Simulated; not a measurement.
# Se2CrCu, r2SCAN: a self-consistent calculation at fixed positions

Program: an electronic-structure code (development build), plane waves with its own PAW datasets. The cell is strained, with displaced atoms. It was generated, and needn't be a real material.

## Input

Lengths are in Å, energies in eV and positions fractional. Keys for the starting density, mixing and convergence are left out.

```yaml
crystal:
  lattice:
    - [3.68552, 0.006494, -0.009852]
    - [-1.837136, 3.180466, 0.003468]
    - [-1.858189, 1.055034, 6.481631]
  atoms:
    - { symbol: Se, position: [0.256827, 0.74704, 0.798517] }
    - { symbol: Cr, position: [0.950761, 0.983126, 0.997707] }
    - { symbol: Cu, position: [0.176273, 0.879126, 0.41182] }
    - { symbol: Se, position: [0.768296, 0.28749, 0.216502] }
kpoints:
  mp_grid: { grid: [6, 6, 3], shift: [0.5, 0.5, 0.0] }
magnetization:
  spin_polarized: false
scf:
  occupations: { method: fermi_dirac }
  lower_state_search: "off"
hamiltonian:
  pseudopotentials: { kind: paw }
  xc: r2scan
basis:
  ecutwfc: 500
```

## Result

- Free energy: -20970.3802 eV per cell, -5242.5951 eV per atom (its zero depends on the PAW datasets)
- Energy extrapolated to zero smearing: -20970.2789 eV per cell
- Valence electrons: 65
- k-points at the start of the run: 54
- Spin: not polarised

Electrons near each atom are the smooth valence density's integral over a sphere (radii in Å: Se 1.40, Cr 1.40, Cu 1.40). The spheres may overlap, only waves up to 11 Å⁻¹ are summed, and the values aren't ionic charges.

| Atom | Electrons |
|---|---|
| Se 1 | 15.15 |
| Cr 2 | 13.44 |
| Cu 3 | 18.50 |
| Se 4 | 15.28 |

Long-wave Fourier components of the smooth valence density, as its integral over the cell times exp(-iG·r), in electrons:

| h k l | d, Å | Re | Im |
|---|---|---|---|
| 0 0 1 | 6.477 | 4.91 | -9.47 |
| 0 0 2 | 3.239 | -3.29 | 15.6 |
| 1 0 0 | 3.150 | 16.7 | -10.4 |
| 1 -1 -1 | 3.145 | 17.0 | 11.3 |
| 0 1 0 | 3.142 | 17.6 | 11.6 |
| 1 0 -1 | 3.039 | -10.6 | 18.1 |
| 0 1 1 | 3.025 | -15.8 | -9.60 |
| 1 -1 0 | 3.023 | -16.8 | -12.7 |
| 1 -1 -2 | 2.669 | 13.0 | 1.52 |
| 0 1 -1 | 2.664 | 13.6 | -3.10 |
| 1 0 1 | 2.663 | 15.8 | 7.52 |
| 1 0 -2 | 2.474 | -10.1 | -8.39 |
| 0 1 2 | 2.462 | -2.88 | 15.1 |
| 1 -1 1 | 2.458 | -1.95 | 14.6 |

This state isn't known to be the ground state.
